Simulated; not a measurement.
# Yb4Rh4Sb4, LDA: a self-consistent calculation at fixed positions

Program: an electronic-structure code (development build), plane waves with its own PAW datasets. The cell is a known structure type with other elements put in, at an estimated volume. It was generated, and needn't be a real material.

## Input

Lengths are in Å, energies in eV and positions fractional. Keys for the starting density, mixing and convergence are left out.

```yaml
crystal:
  lattice:
    - [7.015942, 0.0, 0.0]
    - [0.0, 4.192959, 0.0]
    - [0.0, 0.0, 8.596528]
  atoms:
    - { symbol: Yb, position: [0.03783, 0.25, 0.82389] }
    - { symbol: Yb, position: [0.46217, 0.75, 0.32389] }
    - { symbol: Yb, position: [0.53783, 0.25, 0.67611] }
    - { symbol: Yb, position: [0.96217, 0.75, 0.17611] }
    - { symbol: Rh, position: [0.747, 0.25, 0.36568] }
    - { symbol: Rh, position: [0.753, 0.75, 0.86568] }
    - { symbol: Rh, position: [0.247, 0.25, 0.13432] }
    - { symbol: Rh, position: [0.253, 0.75, 0.63432] }
    - { symbol: Sb, position: [0.1425, 0.25, 0.441] }
    - { symbol: Sb, position: [0.3575, 0.75, 0.941] }
    - { symbol: Sb, position: [0.6425, 0.25, 0.059] }
    - { symbol: Sb, position: [0.8575, 0.75, 0.559] }
kpoints:
  mp_grid: { grid: [3, 4, 2], shift: [0.5, 0.0, 0.0] }
magnetization:
  spin_polarized: false
scf:
  occupations: { method: fermi_dirac }
  lower_state_search: "off"
hamiltonian:
  pseudopotentials: { kind: paw }
  xc: lda
basis:
  ecutwfc: 420
```

## Result

- Free energy: -104709.2415 eV per cell, -8725.7701 eV per atom (its zero depends on the PAW datasets)
- Energy extrapolated to zero smearing: -104708.9496 eV per cell
- Valence electrons: 224
- k-points at the start of the run: 12
- Spin: not polarised

Electrons near each atom are the smooth valence density's integral over a sphere (radii in Å: Yb 1.40, Rh 1.40, Sb 1.40). The spheres may overlap, only waves up to 11 Å⁻¹ are summed, and the values aren't ionic charges.

| Atom | Electrons |
|---|---|
| Yb 1 | 22.12 |
| Yb 2 | 22.12 |
| Yb 3 | 22.12 |
| Yb 4 | 22.12 |
| Rh 5 | 16.33 |
| Rh 6 | 16.33 |
| Rh 7 | 16.33 |
| Rh 8 | 16.33 |
| Sb 9 | 13.24 |
| Sb 10 | 13.24 |
| Sb 11 | 13.24 |
| Sb 12 | 13.24 |

Long-wave Fourier components of the smooth valence density, as its integral over the cell times exp(-iG·r), in electrons:

| h k l | d, Å | Re | Im |
|---|---|---|---|
| 1 0 1 | 5.436 | 8.24 | 0.00 |
| 1 0 -1 | 5.436 | 8.24 | 0.00 |
| 0 0 2 | 4.298 | -19.8 | 0.00 |
| 0 1 1 | 3.769 | 13.1 | 0.00 |
| 0 1 -1 | 3.769 | -13.1 | 0.00 |
| 1 0 2 | 3.665 | -13.9 | 0.00 |
| 1 0 -2 | 3.665 | 13.9 | 0.00 |
| 2 0 0 | 3.508 | 6.38 | 0.00 |
| 1 1 1 | 3.320 | -10.3 | 0.00 |
| 1 1 -1 | 3.320 | -10.3 | 0.00 |
| 1 -1 1 | 3.320 | 10.3 | 0.00 |
| 1 -1 -1 | 3.320 | 10.3 | 0.00 |
| 2 0 1 | 3.248 | 13.5 | 0.00 |
| 2 0 -1 | 3.248 | -13.5 | 0.00 |

This state isn't known to be the ground state.
